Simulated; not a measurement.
# Mg3SbAs, revPBE: a self-consistent calculation at fixed positions

Program: an electronic-structure code (development build), plane waves with its own PAW datasets. The cell is a crystal's, with a point defect. It was generated, and needn't be a real material.

## Input

Lengths are in Å, energies in eV and positions fractional. Keys for the starting density, mixing and convergence are left out.

```yaml
crystal:
  lattice:
    - [2.321809, 3.776977, -0.041855]
    - [-2.134173, 3.668646, -0.093582]
    - [0.081739, -0.123564, 7.052714]
  atoms:
    - { symbol: Mg, position: [0.989938, 0.997238, 0.005623] }
    - { symbol: Sb, position: [0.332774, 0.340231, 0.231853] }
    - { symbol: As, position: [0.685698, 0.655726, 0.758198] }
    - { symbol: Mg, position: [0.322198, 0.326972, 0.635881] }
    - { symbol: Mg, position: [0.676792, 0.682351, 0.363967] }
kpoints:
  mp_grid: { grid: [5, 5, 3], shift: [0.5, 0.5, 0.5] }
magnetization:
  spin_polarized: false
scf:
  occupations: { method: fermi_dirac }
  lower_state_search: "off"
hamiltonian:
  pseudopotentials: { kind: paw }
  xc: revpbe
basis:
  ecutwfc: 420
```

## Result

- Free energy: -17130.6463 eV per cell, -3426.1293 eV per atom (its zero depends on the PAW datasets)
- Energy extrapolated to zero smearing: -17130.6460 eV per cell
- Valence electrons: 60
- k-points at the start of the run: 38
- Spin: not polarised

Electrons near each atom are the smooth valence density's integral over a sphere (radii in Å: Mg 1.40, Sb 1.40, As 1.40). The spheres may overlap, only waves up to 11 Å⁻¹ are summed, and the values aren't ionic charges.

| Atom | Electrons |
|---|---|
| Mg 1 | 8.72 |
| Sb 2 | 13.39 |
| As 3 | 14.14 |
| Mg 4 | 8.97 |
| Mg 5 | 9.07 |

Long-wave Fourier components of the smooth valence density, as its integral over the cell times exp(-iG·r), in electrons:

| h k l | d, Å | Re | Im |
|---|---|---|---|
| 0 0 1 | 7.048 | -0.66 | 0.16 |
| 1 0 0 | 3.906 | -9.17 | 1.92 |
| 0 1 0 | 3.737 | -11.2 | 1.01 |
| 1 1 0 | 3.718 | -13.0 | 0.51 |
| 0 0 2 | 3.524 | -15.6 | -1.71 |
| 1 0 1 | 3.420 | 2.39 | 0.40 |
| 1 0 -1 | 3.413 | 19.5 | -0.33 |
| 0 1 -1 | 3.356 | 17.9 | 0.94 |
| 1 1 -1 | 3.339 | 3.62 | 2.36 |
| 0 1 1 | 3.250 | 3.70 | -1.85 |
| 1 1 1 | 3.240 | 20.9 | -0.48 |
| 1 0 2 | 2.619 | 0.59 | -1.30 |
| 0 1 -2 | 2.615 | 30.6 | -1.28 |
| 1 0 -2 | 2.614 | 28.8 | -1.25 |

This state isn't known to be the ground state.
